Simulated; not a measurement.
# Ta4P4, r2SCAN with spin-orbit coupling: a self-consistent calculation at fixed positions

Program: an electronic-structure code (development build), plane waves with its own PAW datasets. The cell is strained, with displaced atoms. It was generated, and needn't be a real material. It carries a charge of +2 e.

## Input

Lengths are in Å, energies in eV and positions fractional. Keys for the starting density, mixing and convergence are left out.

```yaml
crystal:
  lattice:
    - [-1.726256, 1.675011, 5.714422]
    - [3.348592, 0.019031, -0.035946]
    - [0.038062, 6.695338, 0.012504]
  atoms:
    - { symbol: Ta, position: [0.015791, 0.98413, 0.960939] }
    - { symbol: Ta, position: [0.004911, 0.964216, 0.503824] }
    - { symbol: Ta, position: [0.511744, 0.270332, 0.665046] }
    - { symbol: Ta, position: [0.503572, 0.240433, 0.127955] }
    - { symbol: P, position: [0.988638, 0.469133, 0.270484] }
    - { symbol: P, position: [0.981626, 0.465746, 0.752422] }
    - { symbol: P, position: [0.489247, 0.738527, 0.886567] }
    - { symbol: P, position: [0.486654, 0.770635, 0.390721] }
kpoints:
  mp_grid: { grid: [3, 6, 3], shift: [0.5, 0.0, 0.5] }
magnetization:
  noncollinear: true
  spin_orbit: true
scf:
  occupations: { method: gaussian, width: 0.1139 }
hamiltonian:
  pseudopotentials: { kind: paw_fr }
  xc: r2scan
total_charge: 2
basis:
  ecutwfc: 500
```

## Result

- Free energy: -42748.7991 eV per cell, -5343.5999 eV per atom (its zero depends on the PAW datasets)
- Energy extrapolated to zero smearing: -42748.7892 eV per cell
- Valence electrons: 70
- k-points at the start of the run: 28
- Spin: spinor wavefunctions, with every site's spin moment under 0.01 μB

Electrons near each atom are the smooth valence density's integral over a sphere (radii in Å: Ta 1.40, P 1.39). The spheres may overlap, only waves up to 11 Å⁻¹ are summed, and the values aren't ionic charges.

| Atom | Electrons |
|---|---|
| Ta 1 | 11.32 |
| Ta 2 | 11.44 |
| Ta 3 | 11.44 |
| Ta 4 | 11.29 |
| P 5 | 4.82 |
| P 6 | 5.46 |
| P 7 | 5.46 |
| P 8 | 4.78 |

Long-wave Fourier components of the smooth valence density, as the integral over the cell of the density times exp(-iG·r), in electrons:

| h k l | d, Å | Re | Im |
|---|---|---|---|
| 0 0 1 | 6.416 | 1.19 | 4.65 |
| 1 0 0 | 5.692 | -0.03 | -0.24 |
| 1 0 1 | 5.031 | -2.96 | 0.37 |
| 1 0 -1 | 3.759 | -1.86 | -1.72 |
| 1 -1 0 | 3.231 | 9.14 | -12.9 |
| 1 0 2 | 3.215 | 13.5 | 11.4 |
| 0 0 2 | 3.208 | 6.13 | -5.49 |
| 0 1 0 | 3.193 | 9.53 | -8.44 |
| 0 1 1 | 2.975 | 1.25 | -1.62 |
| 1 -1 1 | 2.963 | 1.09 | 1.88 |
| 2 0 1 | 2.930 | 1.54 | 2.04 |
| 2 0 0 | 2.846 | 30.9 | -1.69 |
| 1 -1 -1 | 2.813 | -1.39 | -3.20 |
| 0 1 -1 | 2.755 | -0.16 | -2.29 |

This state isn't known to be the ground state.
